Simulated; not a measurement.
# O2As2Na2, PBE: a self-consistent calculation at fixed positions

Program: an electronic-structure code (development build), plane waves with its own PAW datasets. The cell is a known structure type with other elements put in, then strained and with its atoms displaced. It was generated, and needn't be a real material.

## Input

Lengths are in Å, energies in eV and positions fractional. Keys for the starting density, mixing and convergence are left out.

```yaml
crystal:
  lattice:
    - [1.736718, 3.086443, -0.089017]
    - [-1.79744, 3.1215, -0.043121]
    - [-0.134499, -0.223568, 10.288032]
  atoms:
    - { symbol: O, position: [0.002882, 0.989862, 0.359268] }
    - { symbol: O, position: [0.026297, 0.970725, 0.856083] }
    - { symbol: As, position: [0.319498, 0.349782, 0.469684] }
    - { symbol: As, position: [0.680643, 0.677469, 0.972022] }
    - { symbol: Na, position: [0.654039, 0.666848, 0.650783] }
    - { symbol: Na, position: [0.331567, 0.3091, 0.138274] }
kpoints:
  mp_grid: { grid: [6, 6, 2], shift: [0.5, 0.0, 0.0] }
magnetization:
  spin_polarized: false
scf:
  occupations: { method: fermi_dirac }
  lower_state_search: "off"
hamiltonian:
  pseudopotentials: { kind: paw }
  xc: pbe
basis:
  ecutwfc: 420
```

## Result

- Free energy: -13815.1481 eV per cell, -2302.5247 eV per atom (its zero depends on the PAW datasets)
- Energy extrapolated to zero smearing: -13815.1218 eV per cell
- Valence electrons: 60
- k-points at the start of the run: 36
- Spin: not polarised

Electrons near each atom are the smooth valence density's integral over a sphere (radii in Å: O 0.95, As 1.40, Na 1.40). The spheres may overlap, only waves up to 11 Å⁻¹ are summed, and the values aren't ionic charges.

| Atom | Electrons |
|---|---|
| O 1 | 5.38 |
| O 2 | 5.38 |
| As 3 | 13.64 |
| As 4 | 13.67 |
| Na 5 | 8.36 |
| Na 6 | 8.44 |

Long-wave Fourier components of the smooth valence density, as its integral over the cell times exp(-iG·r), in electrons:

| h k l | d, Å | Re | Im |
|---|---|---|---|
| 0 0 1 | 10.278 | 0.49 | 0.29 |
| 0 0 2 | 5.139 | 17.7 | 4.66 |
| 0 0 3 | 3.426 | 0.81 | -2.16 |
| 1 1 0 | 3.101 | -9.48 | 0.41 |
| 0 1 0 | 3.097 | -7.30 | 1.54 |
| 1 0 0 | 3.043 | -6.70 | -1.06 |
| 1 1 -1 | 3.005 | -14.4 | -10.2 |
| 0 1 1 | 2.967 | -11.1 | 8.97 |
| 0 1 -1 | 2.964 | 14.5 | 10.1 |
| 1 0 -1 | 2.954 | 11.5 | 10.7 |
| 1 1 1 | 2.934 | 9.20 | -8.44 |
| 1 0 1 | 2.883 | -11.4 | 9.58 |
| 1 1 -2 | 2.708 | -8.59 | -9.22 |
| 1 0 -2 | 2.671 | -7.83 | -12.0 |

This state isn't known to be the ground state.
